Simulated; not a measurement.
# Lu2Si2O7, PBE: a self-consistent calculation at fixed positions

Program: an electronic-structure code (development build), plane waves with its own PAW datasets. The cell matches entry 8100597 of the Crystallography Open Database, at 0.987 times its volume per atom.

## Input

Lengths are in Å, energies in eV and positions fractional. Keys for the starting density, mixing and convergence are left out.

```yaml
crystal:
  lattice:
    - [3.366585, 4.398666, 0.0]
    - [3.366585, -4.398666, 0.0]
    - [0.974557, 0.0, -4.588872]
  atoms:
    - { symbol: Lu, position: [0.30718, 0.69282, 0.0] }
    - { symbol: Lu, position: [0.69282, 0.30718, 0.0] }
    - { symbol: Si, position: [0.2196, 0.2196, 0.5879] }
    - { symbol: Si, position: [0.7804, 0.7804, 0.4121] }
    - { symbol: O, position: [0.0, 0.0, 0.5] }
    - { symbol: O, position: [0.3832, 0.3832, 0.2844] }
    - { symbol: O, position: [0.6168, 0.6168, 0.7156] }
    - { symbol: O, position: [0.3877, 0.0857, 0.78] }
    - { symbol: O, position: [0.9143, 0.6123, 0.22] }
    - { symbol: O, position: [0.6123, 0.9143, 0.22] }
    - { symbol: O, position: [0.0857, 0.3877, 0.78] }
kpoints:
  mp_grid: { grid: [4, 4, 4], shift: [0.0, 0.0, 0.0] }
magnetization:
  spin_polarized: false
scf:
  occupations: { method: fermi_dirac }
  lower_state_search: "off"
hamiltonian:
  pseudopotentials: { kind: paw }
  xc: pbe
basis:
  ecutwfc: 420
```

## Result

- Free energy: -34726.1355 eV per cell, -3156.9214 eV per atom (its zero depends on the PAW datasets)
- Energy extrapolated to zero smearing: -34726.1355 eV per cell
- Valence electrons: 100
- k-points at the start of the run: 24
- Spin: not polarised

Electrons near each atom are the smooth valence density's integral over a sphere (radii in Å: Lu 1.40, Si 1.40, O 0.95). The spheres may overlap, only waves up to 11 Å⁻¹ are summed, and the values aren't ionic charges.

| Atom | Electrons |
|---|---|
| Lu 1 | 23.10 |
| Lu 2 | 23.10 |
| Si 3 | 7.42 |
| Si 4 | 7.42 |
| O 5 | 6.00 |
| O 6 | 5.92 |
| O 7 | 5.92 |
| O 8 | 5.89 |
| O 9 | 5.89 |
| O 10 | 5.89 |
| O 11 | 5.89 |

Long-wave Fourier components of the smooth valence density, as its integral over the cell times exp(-iG·r), in electrons:

| h k l | d, Å | Re | Im |
|---|---|---|---|
| 0 1 0 | 5.272 | -15.9 | 0.00 |
| 1 0 0 | 5.272 | -15.9 | 0.00 |
| 0 0 1 | 4.589 | 34.1 | 0.00 |
| 1 -1 0 | 4.399 | -17.5 | 0.00 |
| 0 1 1 | 3.787 | -10.8 | 0.00 |
| 1 0 1 | 3.787 | -10.8 | 0.00 |
| 1 1 0 | 3.293 | 20.6 | 0.00 |
| 0 1 -1 | 3.207 | -21.7 | 0.00 |
| 1 0 -1 | 3.207 | -21.7 | 0.00 |
| 1 -1 1 | 3.175 | -36.4 | 0.00 |
| 1 -1 -1 | 3.175 | -36.4 | 0.00 |
| 1 1 1 | 2.985 | 39.8 | 0.00 |
| 1 -2 0 | 2.679 | 25.2 | 0.00 |
| 2 -1 0 | 2.679 | 25.2 | 0.00 |

This state isn't known to be the ground state.
